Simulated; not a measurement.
# K3Bi3Na3, PBE: a self-consistent calculation at fixed positions

Program: an electronic-structure code (development build), plane waves with its own PAW datasets. The cell is a known structure type with other elements put in, then strained and with its atoms displaced. It was generated, and needn't be a real material.

## Input

Lengths are in Å, energies in eV and positions fractional. Keys for the starting density, mixing and convergence are left out.

```yaml
crystal:
  lattice:
    - [4.296847, 7.296081, 0.158384]
    - [-4.332965, 7.316934, -0.035668]
    - [0.114995, 0.041986, 5.31369]
  atoms:
    - { symbol: K, position: [0.404328, 0.590809, 0.007244] }
    - { symbol: K, position: [0.586516, 0.990944, 0.007125] }
    - { symbol: K, position: [0.97707, 0.437525, 0.977458] }
    - { symbol: Bi, position: [0.01319, 0.015469, 0.995711] }
    - { symbol: Na, position: [0.26333, 0.998675, 0.474257] }
    - { symbol: Na, position: [0.012598, 0.759223, 0.506709] }
    - { symbol: Na, position: [0.792622, 0.222096, 0.492572] }
    - { symbol: Bi, position: [0.671934, 0.644921, 0.497066] }
    - { symbol: Bi, position: [0.344655, 0.311315, 0.504181] }
kpoints:
  mp_grid: { grid: [3, 3, 4], shift: [0.5, 0.0, 0.5] }
magnetization:
  spin_polarized: false
scf:
  occupations: { method: fermi_dirac }
  lower_state_search: "off"
hamiltonian:
  pseudopotentials: { kind: paw }
  xc: pbe
basis:
  ecutwfc: 420
```

## Result

- Free energy: -46264.4248 eV per cell, -5140.4916 eV per atom (its zero depends on the PAW datasets)
- Energy extrapolated to zero smearing: -46264.2381 eV per cell
- Valence electrons: 99
- k-points at the start of the run: 18
- Spin: not polarised

Electrons near each atom are the smooth valence density's integral over a sphere (radii in Å: K 1.40, Bi 1.40, Na 1.40). The spheres may overlap, only waves up to 11 Å⁻¹ are summed, and the values aren't ionic charges.

| Atom | Electrons |
|---|---|
| K 1 | 7.84 |
| K 2 | 7.83 |
| K 3 | 7.85 |
| Bi 4 | 12.88 |
| Na 5 | 8.27 |
| Na 6 | 8.22 |
| Na 7 | 8.26 |
| Bi 8 | 12.85 |
| Bi 9 | 12.83 |

Long-wave Fourier components of the smooth valence density, as its integral over the cell times exp(-iG·r), in electrons:

| h k l | d, Å | Re | Im |
|---|---|---|---|
| 0 1 0 | 7.444 | 4.33 | -1.28 |
| 1 0 0 | 7.409 | 3.92 | -0.56 |
| 1 1 0 | 7.306 | 3.23 | -4.47 |
| 0 0 1 | 5.309 | -14.2 | -0.52 |
| 1 0 1 | 4.413 | 8.21 | 1.83 |
| 0 1 -1 | 4.385 | 7.20 | 3.52 |
| 1 1 1 | 4.329 | 7.10 | -1.27 |
| 1 -1 0 | 4.312 | 15.3 | -4.41 |
| 0 1 1 | 4.263 | 7.57 | -0.18 |
| 1 1 -1 | 4.262 | 9.55 | 0.39 |
| 1 2 0 | 4.251 | 16.5 | -0.48 |
| 2 1 0 | 4.231 | 21.6 | 0.03 |
| 1 0 -1 | 4.224 | 8.87 | -2.05 |
| 0 2 0 | 3.722 | 6.12 | -6.55 |

This state isn't known to be the ground state.
